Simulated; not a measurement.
# Fe2Cl2O2, r2SCAN: a self-consistent calculation at fixed positions

Program: an electronic-structure code (development build), plane waves with its own PAW datasets. The cell matches entry 1010645 of the Crystallography Open Database, at 1.007 times its volume per atom.

## Input

Lengths are in Å, energies in eV and positions fractional. Keys for the starting density, mixing and convergence are left out.

```yaml
crystal:
  lattice:
    - [3.75848603, 0.0, 0.0]
    - [0.0, 7.6673115, 0.0]
    - [0.0, 0.0, 3.30746771]
  atoms:
    - { symbol: Fe, position: [0.0, 0.097, 0.5] }
    - { symbol: Fe, position: [0.5, 0.903, 0.0] }
    - { symbol: Cl, position: [0.0, 0.305, 0.0] }
    - { symbol: Cl, position: [0.5, 0.695, 0.5] }
    - { symbol: O, position: [0.0, 0.917, 0.0] }
    - { symbol: O, position: [0.5, 0.083, 0.5] }
kpoints:
  mp_grid: { grid: [5, 3, 5], shift: [0.0, 0.0, 0.5] }
magnetization:
  spin_polarized: false
scf:
  occupations: { method: fermi_dirac }
  lower_state_search: "off"
hamiltonian:
  pseudopotentials: { kind: paw }
  xc: r2scan
basis:
  ecutwfc: 500
```

## Result

- Free energy: -12275.8575 eV per cell, -2045.9762 eV per atom (its zero depends on the PAW datasets)
- Energy extrapolated to zero smearing: -12275.7362 eV per cell
- Valence electrons: 58
- k-points at the start of the run: 18
- Spin: not polarised

Electrons near each atom are the smooth valence density's integral over a sphere (radii in Å: Fe 1.40, Cl 1.28, O 0.95). The spheres may overlap, only waves up to 11 Å⁻¹ are summed, and the values aren't ionic charges.

| Atom | Electrons |
|---|---|
| Fe 1 | 16.17 |
| Fe 2 | 16.17 |
| Cl 3 | 6.23 |
| Cl 4 | 6.23 |
| O 5 | 5.69 |
| O 6 | 5.69 |

Long-wave Fourier components of the smooth valence density, as its integral over the cell times exp(-iG·r), in electrons:

| h k l | d, Å | Re | Im |
|---|---|---|---|
| 0 1 0 | 7.667 | 30.2 | 0.00 |
| 0 2 0 | 3.834 | 6.59 | 0.00 |
| 1 1 0 | 3.375 | 0.00 | -16.5 |
| 1 -1 0 | 3.375 | 0.00 | 16.5 |
| 0 1 1 | 3.037 | 0.00 | 10.7 |
| 0 1 -1 | 3.037 | 0.00 | 10.7 |
| 1 2 0 | 2.684 | 0.00 | -9.29 |
| 1 -2 0 | 2.684 | 0.00 | 9.29 |
| 0 3 0 | 2.556 | -0.69 | 0.00 |
| 0 2 1 | 2.504 | 0.00 | 28.9 |
| 0 2 -1 | 2.504 | 0.00 | 28.9 |
| 1 0 1 | 2.483 | -7.44 | 0.00 |
| 1 0 -1 | 2.483 | -7.44 | 0.00 |
| 1 1 1 | 2.362 | -11.0 | 0.00 |

This state isn't known to be the ground state.
